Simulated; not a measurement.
# GeAg2S4Ba, HSE06: a self-consistent calculation at fixed positions

Program: an electronic-structure code (development build), plane waves with its own PAW datasets. The cell is strained, with displaced atoms. It was generated, and needn't be a real material.

## Input

Lengths are in Å, energies in eV and positions fractional. Keys for the starting density, mixing and convergence are left out.

```yaml
crystal:
  lattice:
    - [-3.417343, 3.482883, 4.122862]
    - [3.407198, -3.422518, 4.062809]
    - [3.456842, 3.462016, -4.07145]
  atoms:
    - { symbol: Ge, position: [0.505873, 0.492709, 0.996566] }
    - { symbol: Ag, position: [0.751661, 0.246174, 0.497242] }
    - { symbol: Ag, position: [0.252736, 0.754717, 0.507692] }
    - { symbol: S, position: [0.537266, 0.53178, 0.382885] }
    - { symbol: S, position: [0.467534, 0.838417, 0.001052] }
    - { symbol: S, position: [0.16076, 0.154129, 0.626588] }
    - { symbol: S, position: [0.839482, 0.469353, 0.004431] }
    - { symbol: Ba, position: [0.001091, 0.989245, 0.993681] }
kpoints:
  mp_grid: { grid: [2, 2, 2], shift: [0, 0, 0] }
magnetization:
  spin_polarized: false
scf:
  occupations: { method: gaussian, width: 0.0216 }
hamiltonian:
  pseudopotentials: { kind: paw }
  xc: hse06
basis:
  ecutwfc: 420
```

## Result

The hybrid ran on the mesh above. Its free energy and density were then corrected to a 4×4×4 mesh, by adding the change that a PBE run showed between the two meshes.

- Free energy: -29055.0603 eV per cell, -3631.8825 eV per atom (its zero depends on the PAW datasets)
- Valence electrons: 86
- k-points at the start of the run: 8
- Spin: not polarised

Electrons near each atom are the smooth valence density's integral over a sphere (radii in Å: Ge 1.40, Ag 1.40, S 1.32, Ba 1.40). The spheres may overlap, only waves up to 11 Å⁻¹ are summed, and the values aren't ionic charges.

| Atom | Electrons |
|---|---|
| Ge 1 | 13.36 |
| Ag 2 | 17.97 |
| Ag 3 | 17.98 |
| S 4 | 5.36 |
| S 5 | 5.40 |
| S 6 | 5.40 |
| S 7 | 5.45 |
| Ba 8 | 7.30 |

Long-wave Fourier components of the smooth valence density, as the integral over the cell of the density times exp(-iG·r), in electrons:

| h k l | d, Å | Re | Im |
|---|---|---|---|
| 1 0 0 | 5.334 | -9.63 | 0.54 |
| 1 0 -1 | 5.266 | -10.4 | 0.56 |
| 0 1 -1 | 5.257 | -9.10 | -0.09 |
| 0 1 0 | 5.253 | -8.54 | 0.06 |
| 0 0 1 | 4.910 | -11.7 | 1.03 |
| 1 -1 0 | 4.854 | -11.4 | -1.43 |
| 1 1 -1 | 4.093 | -19.5 | -0.15 |
| 1 -1 1 | 3.472 | 33.0 | -1.13 |
| 1 -1 -1 | 3.432 | 32.9 | -1.46 |
| 1 1 0 | 3.157 | 39.1 | -9.41 |
| 2 0 -1 | 3.148 | 38.9 | 7.65 |
| 1 1 -2 | 3.130 | 39.4 | -9.20 |
| 0 2 -1 | 3.110 | 38.2 | 10.0 |
| 1 0 1 | 2.921 | -3.51 | 5.61 |

This state isn't known to be the ground state.
